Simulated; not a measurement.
# O2Tm2Se, HSE06: a self-consistent calculation at fixed positions

Program: an electronic-structure code (development build), plane waves with its own PAW datasets. The cell is a known structure type with other elements put in, at an estimated volume. It was generated, and needn't be a real material.

## Input

Lengths are in Å, energies in eV and positions fractional. Keys for the starting density, mixing and convergence are left out.

```yaml
crystal:
  lattice:
    - [3.81722, 0.0, 0.0]
    - [-1.90861, 3.305811, 0.0]
    - [0.0, 0.0, 6.787847]
  atoms:
    - { symbol: O, position: [0.3333, 0.6667, 0.62], spin: 0.0 }
    - { symbol: O, position: [0.6667, 0.3333, 0.38], spin: 0.0 }
    - { symbol: Tm, position: [0.3333, 0.6667, 0.29], spin: 2.0 }
    - { symbol: Tm, position: [0.6667, 0.3333, 0.71], spin: -2.0 }
    - { symbol: Se, position: [0.0, 0.0, 0.0], spin: 0.0 }
kpoints:
  mp_grid: { grid: [5, 5, 3], shift: [0, 0, 0] }
magnetization:
  spin_polarized: true
scf:
  occupations: { method: fermi_dirac, width: 0.0504 }
hamiltonian:
  pseudopotentials: { kind: paw }
  xc: hse06
basis:
  ecutwfc: 420
```

## Result

- Free energy: -32437.1560 eV per cell, -6487.4312 eV per atom (its zero depends on the PAW datasets)
- Energy extrapolated to zero smearing: -32437.1560 eV per cell
- Valence electrons: 74
- k-points at the start of the run: 24
- Spin: collinear
- Total spin moment of the cell: about 0.0 μB

Electrons near each atom are the smooth valence density's integral over a sphere (radii in Å: O 0.95, Tm 1.40, Se 1.40). The spheres may overlap, only waves up to 11 Å⁻¹ are summed, and the values aren't ionic charges. The spin moments are the program's own, from other spheres that don't overlap.

| Atom | Electrons | Spin moment, μB |
|---|---|---|
| O 1 | 5.76 | 0.00 |
| O 2 | 5.76 | 0.00 |
| Tm 3 | 20.76 | 1.98 |
| Tm 4 | 20.76 | -1.98 |
| Se 5 | 15.24 | 0.00 |

Long-wave Fourier components of the smooth valence density, as the integral over the cell of the density times exp(-iG·r), in electrons:

| h k l | d, Å | Re | Im |
|---|---|---|---|
| 0 0 1 | 6.788 | -3.92 | 0.00 |
| 0 0 2 | 3.394 | -16.7 | 0.00 |
| 1 0 0 | 3.306 | -9.72 | 0.00 |
| 0 1 0 | 3.306 | -9.72 | 0.00 |
| 1 -1 0 | 3.306 | -9.73 | 0.00 |
| 0 1 1 | 2.972 | 38.7 | 0.00 |
| 0 1 -1 | 2.972 | -2.43 | 0.00 |
| 1 0 1 | 2.972 | -2.43 | 0.00 |
| 1 0 -1 | 2.972 | 38.7 | 0.00 |
| 1 -1 1 | 2.972 | 38.7 | 0.00 |
| 1 -1 -1 | 2.972 | -2.41 | 0.00 |
| 0 1 2 | 2.368 | 15.9 | 0.00 |
| 0 1 -2 | 2.368 | 25.1 | 0.00 |
| 1 0 2 | 2.368 | 25.1 | 0.00 |

This state isn't known to be the ground state. A hybrid can settle in a wrong state on a partly filled d or f shell, so these values are doubtful.
